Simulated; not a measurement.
# Co5Sm, PBE +U with spin-orbit coupling: a self-consistent calculation at fixed positions

Program: an electronic-structure code (development build), plane waves with its own PAW datasets. The cell is a known structure type with other elements put in, at an estimated volume. It was generated, and needn't be a real material.

## Input

Lengths are in Å, energies in eV and positions fractional. Keys for the starting density, mixing and convergence are left out.

```yaml
crystal:
  lattice:
    - [2.526087, 4.375308, 0.0]
    - [-2.526087, 4.375308, 0.0]
    - [0.0, 0.0, 4.01472]
  atoms:
    - { symbol: Co, position: [0.3333, 0.3334, 0.0] }
    - { symbol: Co, position: [0.6666, 0.6667, 0.0] }
    - { symbol: Co, position: [0.5, 0.5, 0.5] }
    - { symbol: Co, position: [0.5, 0.0, 0.5] }
    - { symbol: Co, position: [0.0, 0.5, 0.5] }
    - { symbol: Sm, position: [0.0, 0.0, 0.0] }
kpoints:
  mp_grid: { grid: [4, 4, 5], shift: [0.0, 0.0, 0.0] }
magnetization:
  noncollinear: true
  spin_orbit: true
scf:
  occupations: { method: fermi_dirac, width: 0.0132 }
hamiltonian:
  pseudopotentials: { kind: paw_fr }
  xc: pbe
  hubbard:
    projectors: all-electron-ortho-atomic
    sites: [{ species: Sm, l: f, u: 5.59, j: 0.4 }]
basis:
  ecutwfc: 420
```

## Result

- Free energy: -33880.2652 eV per cell, -5646.7109 eV per atom (its zero depends on the PAW datasets)
- Energy extrapolated to zero smearing: -33880.2590 eV per cell
- Valence electrons: 101
- k-points at the start of the run: 21
- Spin: spinor wavefunctions, with every site's spin moment under 0.01 μB

Electrons near each atom are the smooth valence density's integral over a sphere (radii in Å: Co 1.39, Sm 1.40). The spheres may overlap, only waves up to 11 Å⁻¹ are summed, and the values aren't ionic charges.

| Atom | Electrons |
|---|---|
| Co 1 | 16.79 |
| Co 2 | 16.79 |
| Co 3 | 16.80 |
| Co 4 | 16.80 |
| Co 5 | 16.80 |
| Sm 6 | 13.88 |

Eigenvalues of the Hubbard occupation matrices (spin and orbital together):

- Sm 6 4f: 0.00 0.00 0.00 0.00 0.01 0.01 0.01 0.01 0.93 0.93 0.95 0.95 0.95 0.95

Long-wave Fourier components of the smooth valence density, as its integral over the cell times exp(-iG·r), in electrons:

| h k l | d, Å | Re | Im |
|---|---|---|---|
| 0 1 0 | 4.375 | -17.6 | 0.00 |
| 1 0 0 | 4.375 | -17.6 | 0.00 |
| 1 1 0 | 4.375 | -17.6 | 0.00 |
| 0 0 1 | 4.015 | -3.13 | 0.00 |
| 0 1 1 | 2.958 | 8.62 | 0.00 |
| 0 1 -1 | 2.958 | 8.62 | 0.00 |
| 1 0 1 | 2.958 | 8.62 | 0.00 |
| 1 0 -1 | 2.958 | 8.62 | 0.00 |
| 1 1 1 | 2.958 | 8.63 | 0.00 |
| 1 1 -1 | 2.958 | 8.63 | 0.00 |
| 1 -1 0 | 2.526 | 18.6 | 0.01 |
| 1 2 0 | 2.526 | 18.6 | -0.01 |
| 2 1 0 | 2.526 | 18.6 | 0.01 |
| 0 2 0 | 2.188 | 26.5 | 0.01 |

This state isn't known to be the ground state. An open f shell has many self-consistent states, and a run often ends in a higher one.
